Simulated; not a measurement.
# Cs2InNaF6, a composed functional: a self-consistent calculation at fixed positions

Program: an electronic-structure code (development build), plane waves with its own PAW datasets. The cell is strained, with displaced atoms. It was generated, and needn't be a real material.

## Input

Lengths are in Å, energies in eV and positions fractional. Keys for the starting density, mixing and convergence are left out.

```yaml
crystal:
  lattice:
    - [-0.039571, 4.362956, 4.459334]
    - [4.566643, -0.155868, 4.575631]
    - [4.461956, 4.374566, -0.051181]
  atoms:
    - { symbol: Cs, position: [0.263134, 0.19755, 0.32276] }
    - { symbol: Cs, position: [0.761292, 0.740282, 0.79498] }
    - { symbol: In, position: [0.933347, 0.012701, 0.023738] }
    - { symbol: Na, position: [0.463859, 0.517205, 0.507984] }
    - { symbol: F, position: [0.775237, 0.223961, 0.224881] }
    - { symbol: F, position: [0.21195, 0.794497, 0.219776] }
    - { symbol: F, position: [0.210805, 0.78008, 0.79985] }
    - { symbol: F, position: [0.76999, 0.195811, 0.809831] }
    - { symbol: F, position: [0.193971, 0.228006, 0.753656] }
    - { symbol: F, position: [0.785695, 0.795786, 0.229791] }
kpoints:
  mp_grid: { grid: [4, 4, 4], shift: [0.0, 0.0, 0.0] }
magnetization:
  spin_polarized: false
scf:
  occupations: { method: cold, width: 0.1097 }
  lower_state_search: "off"
hamiltonian:
  pseudopotentials: { kind: paw }
  xc: { exchange: pbe, correlation: lyp }
basis:
  ecutwfc: 420
```

## Result

- Free energy: -23275.9248 eV per cell, -2327.5925 eV per atom (its zero depends on the PAW datasets)
- Energy extrapolated to zero smearing: -23275.9248 eV per cell
- Valence electrons: 82
- k-points at the start of the run: 36
- Spin: not polarised

Electrons near each atom are the smooth valence density's integral over a sphere (radii in Å: Cs 1.40, In 1.40, Na 1.40, F 0.96). The spheres may overlap, only waves up to 11 Å⁻¹ are summed, and the values aren't ionic charges.

| Atom | Electrons |
|---|---|
| Cs 1 | 6.71 |
| Cs 2 | 6.69 |
| In 3 | 13.58 |
| Na 4 | 8.17 |
| F 5 | 6.77 |
| F 6 | 6.70 |
| F 7 | 6.72 |
| F 8 | 6.92 |
| F 9 | 6.71 |
| F 10 | 6.92 |

Long-wave Fourier components of the smooth valence density, as its integral over the cell times exp(-iG·r), in electrons:

| h k l | d, Å | Re | Im |
|---|---|---|---|
| 0 1 0 | 5.350 | 13.3 | 0.24 |
| 0 0 1 | 5.187 | 9.13 | -1.27 |
| 1 0 0 | 5.170 | 10.5 | 2.69 |
| 1 1 1 | 5.107 | 12.0 | 1.49 |
| 1 1 0 | 4.540 | 20.4 | 4.48 |
| 0 1 1 | 4.532 | 20.2 | -1.56 |
| 1 0 1 | 4.443 | 21.0 | 9.78 |
| 0 1 -1 | 3.236 | 11.5 | 4.73 |
| 1 2 1 | 3.229 | 12.9 | 1.45 |
| 1 -1 0 | 3.224 | 10.5 | 4.92 |
| 1 0 -1 | 3.186 | 9.85 | 8.32 |
| 1 1 2 | 3.123 | 10.0 | -0.04 |
| 2 1 1 | 3.118 | 11.1 | 2.84 |
| 1 2 0 | 2.779 | -1.73 | 2.49 |

This state isn't known to be the ground state.
